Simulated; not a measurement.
# Ho4Ni4Ga3, PBE: a self-consistent calculation at fixed positions

Program: an electronic-structure code (development build), plane waves with its own PAW datasets. The cell is a crystal's, with a point defect. It was generated, and needn't be a real material.

## Input

Lengths are in Å, energies in eV and positions fractional. Keys for the starting density, mixing and convergence are left out.

```yaml
crystal:
  lattice:
    - [6.946923, -0.112917, -0.039596]
    - [-0.070873, 4.202404, -0.015539]
    - [-0.042544, -0.026599, 7.198694]
  atoms:
    - { symbol: Ho, position: [0.011612, 0.262885, 0.212893] }
    - { symbol: Ho, position: [0.467565, 0.748348, 0.682336] }
    - { symbol: Ho, position: [0.517068, 0.272006, 0.259925] }
    - { symbol: Ho, position: [0.989034, 0.696843, 0.844957] }
    - { symbol: Ni, position: [0.811319, 0.234812, 0.609411] }
    - { symbol: Ni, position: [0.710308, 0.774029, 0.083145] }
    - { symbol: Ni, position: [0.320976, 0.287195, 0.870825] }
    - { symbol: Ni, position: [0.192551, 0.737477, 0.418781] }
    - { symbol: Ga, position: [0.309684, 0.712827, 0.104429] }
    - { symbol: Ga, position: [0.690438, 0.218153, 0.951273] }
    - { symbol: Ga, position: [0.840709, 0.756129, 0.424942] }
kpoints:
  mp_grid: { grid: [3, 4, 3], shift: [0.0, 0.5, 0.0] }
magnetization:
  spin_polarized: false
scf:
  occupations: { method: fermi_dirac }
  lower_state_search: "off"
hamiltonian:
  pseudopotentials: { kind: paw }
  xc: pbe
basis:
  ecutwfc: 420
```

## Result

- Free energy: -79978.4890 eV per cell, -7270.7717 eV per atom (its zero depends on the PAW datasets)
- Energy extrapolated to zero smearing: -79977.1309 eV per cell
- Valence electrons: 195
- k-points at the start of the run: 18
- Spin: not polarised

Electrons near each atom are the smooth valence density's integral over a sphere (radii in Å: Ho 1.40, Ni 1.38, Ga 1.40). The spheres may overlap, only waves up to 11 Å⁻¹ are summed, and the values aren't ionic charges.

| Atom | Electrons |
|---|---|
| Ho 1 | 19.06 |
| Ho 2 | 19.04 |
| Ho 3 | 19.13 |
| Ho 4 | 19.04 |
| Ni 5 | 17.53 |
| Ni 6 | 17.98 |
| Ni 7 | 17.55 |
| Ni 8 | 17.56 |
| Ga 9 | 12.29 |
| Ga 10 | 12.60 |
| Ga 11 | 12.25 |

Long-wave Fourier components of the smooth valence density, as its integral over the cell times exp(-iG·r), in electrons:

| h k l | d, Å | Re | Im |
|---|---|---|---|
| 0 0 1 | 7.198 | 14.9 | -7.32 |
| 1 0 0 | 6.944 | -1.01 | 9.22 |
| 1 0 -1 | 5.027 | -7.75 | 4.47 |
| 1 0 1 | 4.968 | -9.44 | -4.05 |
| 0 1 0 | 4.201 | -10.1 | 10.0 |
| 1 -1 0 | 3.648 | -15.3 | 4.61 |
| 0 1 -1 | 3.640 | 4.18 | -8.72 |
| 0 1 1 | 3.616 | -11.5 | -11.2 |
| 0 0 2 | 3.599 | -10.4 | 1.92 |
| 1 1 0 | 3.542 | 9.95 | 18.4 |
| 2 0 0 | 3.472 | -4.18 | 16.4 |
| 1 -1 1 | 3.255 | 17.6 | -6.69 |
| 1 -1 -1 | 3.253 | 20.2 | 4.17 |
| 1 0 -2 | 3.211 | -18.0 | -3.26 |

This state isn't known to be the ground state.
